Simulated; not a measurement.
# Cr2Te2, LDA with spin-orbit coupling: a self-consistent calculation at fixed positions

Program: an electronic-structure code (development build), plane waves with its own PAW datasets. The cell is a known structure type with other elements put in, at an estimated volume, with no exact symmetry. It was generated, and needn't be a real material.

## Input

Lengths are in Å, energies in eV and positions fractional. Keys for the starting density, mixing and convergence are left out.

```yaml
crystal:
  lattice:
    - [3.775277, -0.010925, 0.014425]
    - [-1.8971, 3.258391, -0.01074]
    - [0.022075, -0.006233, 5.753728]
  atoms:
    - { symbol: Cr, position: [0.002357, 0.981222, 0.992161], spin: 2.11, spin_axis: [-0.54351, -0.83031, 0.12323] }
    - { symbol: Cr, position: [0.936807, 0.996664, 0.508927], spin: 2.11, spin_axis: [-0.80874, 0.5573, 0.18803] }
    - { symbol: Te, position: [0.276993, 0.66202, 0.252623] }
    - { symbol: Te, position: [0.65621, 0.297232, 0.757065] }
kpoints:
  mp_grid: { grid: [6, 6, 3], shift: [0.0, 0.0, 0.0] }
magnetization:
  noncollinear: true
  spin_orbit: true
scf:
  occupations: { method: fermi_dirac, width: 0.0574 }
hamiltonian:
  pseudopotentials: { kind: paw_fr }
  xc: lda
basis:
  ecutwfc: 420
```

## Result

The moments were held by a constraint that the input above leaves out: spin_locking {"lock_directions": true}.

- Free energy: -20304.6447 eV per cell, -5076.1612 eV per atom (its zero depends on the PAW datasets)
- Energy extrapolated to zero smearing: -20304.6243 eV per cell
- Valence electrons: 60
- k-points at the start of the run: 108
- Spin: spinor wavefunctions
- Total spin moment of the cell: about (-3.3, -0.6, 0.8) μB

Electrons near each atom are the smooth valence density's integral over a sphere (radii in Å: Cr 1.40, Te 1.40). The spheres may overlap, only waves up to 11 Å⁻¹ are summed, and the values aren't ionic charges. The spin moments are the program's own, under a smooth weight round each atom that overlaps its neighbours', so an atom can show some of a neighbour's spin and they needn't add up to the total.

| Atom | Electrons | Spin moment (x, y, z), μB |
|---|---|---|
| Cr 1 | 13.76 | -1.11, -1.70, 0.25 |
| Cr 2 | 13.74 | -1.74, 1.20, 0.40 |
| Te 3 | 14.44 | -0.02, -0.01, 0.00 |
| Te 4 | 14.53 | -0.03, 0.00, 0.01 |

Long-wave Fourier components of the smooth valence density, as its integral over the cell times exp(-iG·r), in electrons:

| h k l | d, Å | Re | Im |
|---|---|---|---|
| 0 0 1 | 5.754 | 0.39 | 1.30 |
| 1 -1 0 | 3.273 | 5.21 | 1.21 |
| 1 0 0 | 3.257 | 11.8 | 2.15 |
| 0 1 0 | 3.253 | 11.6 | 0.31 |
| 0 0 2 | 2.877 | 0.17 | 0.99 |
| 1 -1 1 | 2.855 | 13.2 | -3.03 |
| 1 0 1 | 2.841 | -15.9 | -5.74 |
| 1 -1 -1 | 2.836 | -12.2 | -6.99 |
| 0 1 -1 | 2.834 | -16.2 | -2.66 |
| 0 1 1 | 2.829 | 15.9 | 3.44 |
| 1 0 -1 | 2.828 | 16.9 | -0.71 |
| 1 -1 2 | 2.169 | 23.6 | 1.88 |
| 1 0 2 | 2.162 | 18.6 | 3.27 |
| 0 1 -2 | 2.157 | 19.3 | 2.05 |
